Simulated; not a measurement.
# La2GeMgO6, PBE: a self-consistent calculation at fixed positions

Program: an electronic-structure code (development build), plane waves with its own PAW datasets. The cell is a slab in vacuum. It was generated, and needn't be a real material.

## Input

Lengths are in Å, energies in eV and positions fractional. Keys for the starting density, mixing and convergence are left out.

```yaml
crystal:
  lattice:
    - [5.398437, 0.0, 0.0]
    - [2.66305, -4.673047, 0.0]
    - [0.0, 0.0, 21.24736872]
  atoms:
    - { symbol: La, position: [0.86257, 0.868929, 0.46592192] }
    - { symbol: Ge, position: [0.526877, 0.530968, 0.41529907] }
    - { symbol: Mg, position: [0.211804, 0.195799, 0.51799159] }
    - { symbol: O, position: [0.395374, 0.815503, 0.47611075] }
    - { symbol: O, position: [0.970498, 0.071695, 0.56547704] }
    - { symbol: O, position: [0.884828, 0.34743, 0.45214759] }
    - { symbol: O, position: [0.425045, 0.325713, 0.46102758] }
    - { symbol: O, position: [0.499684, 0.033081, 0.58470093] }
    - { symbol: O, position: [0.019834, 0.570763, 0.56112608] }
    - { symbol: La, position: [0.544621, 0.519304, 0.56838711] }
kpoints:
  mp_grid: { grid: [4, 4, 1], shift: [0.0, 0.0, 0.0] }
magnetization:
  spin_polarized: false
scf:
  occupations: { method: fermi_dirac }
hamiltonian:
  pseudopotentials: { kind: paw }
  xc: pbe
basis:
  ecutwfc: 420
efield:
  axis: 3
  dipole_correction: true
```

## Result

- Free energy: -22128.9490 eV per cell, -2212.8949 eV per atom (its zero depends on the PAW datasets)
- Energy extrapolated to zero smearing: -22128.8346 eV per cell
- Valence electrons: 82
- k-points at the start of the run: 10
- Spin: not polarised

Electrons near each atom are the smooth valence density's integral over a sphere (radii in Å: La 1.40, Ge 1.40, Mg 1.40, O 0.95). The spheres may overlap, only waves up to 11 Å⁻¹ are summed, and the values aren't ionic charges.

| Atom | Electrons |
|---|---|
| La 1 | 8.17 |
| Ge 2 | 14.10 |
| Mg 3 | 10.24 |
| O 4 | 5.76 |
| O 5 | 5.52 |
| O 6 | 5.68 |
| O 7 | 5.80 |
| O 8 | 5.45 |
| O 9 | 5.53 |
| La 10 | 8.15 |

Long-wave Fourier components of the smooth valence density, as its integral over the cell times exp(-iG·r), in electrons:

| h k l | d, Å | Re | Im |
|---|---|---|---|
| 0 0 1 | 21.247 | -75.6 | -0.14 |
| 0 0 2 | 10.624 | 58.3 | 0.38 |
| 0 0 3 | 7.082 | -35.0 | -0.84 |
| 0 0 4 | 5.312 | 11.8 | 1.67 |
| 1 0 0 | 4.690 | -11.3 | -1.05 |
| 0 1 0 | 4.673 | -8.79 | -5.37 |
| 1 1 0 | 4.659 | 6.50 | -7.31 |
| 1 0 1 | 4.580 | 11.1 | 6.24 |
| 1 0 -1 | 4.580 | 7.25 | -2.87 |
| 0 1 1 | 4.564 | 8.87 | 11.9 |
| 0 1 -1 | 4.564 | 5.68 | -1.18 |
| 1 1 1 | 4.551 | -6.43 | 0.36 |
| 1 1 -1 | 4.551 | -3.61 | 13.1 |
| 1 0 2 | 4.291 | -7.45 | -11.5 |

This state isn't known to be the ground state.
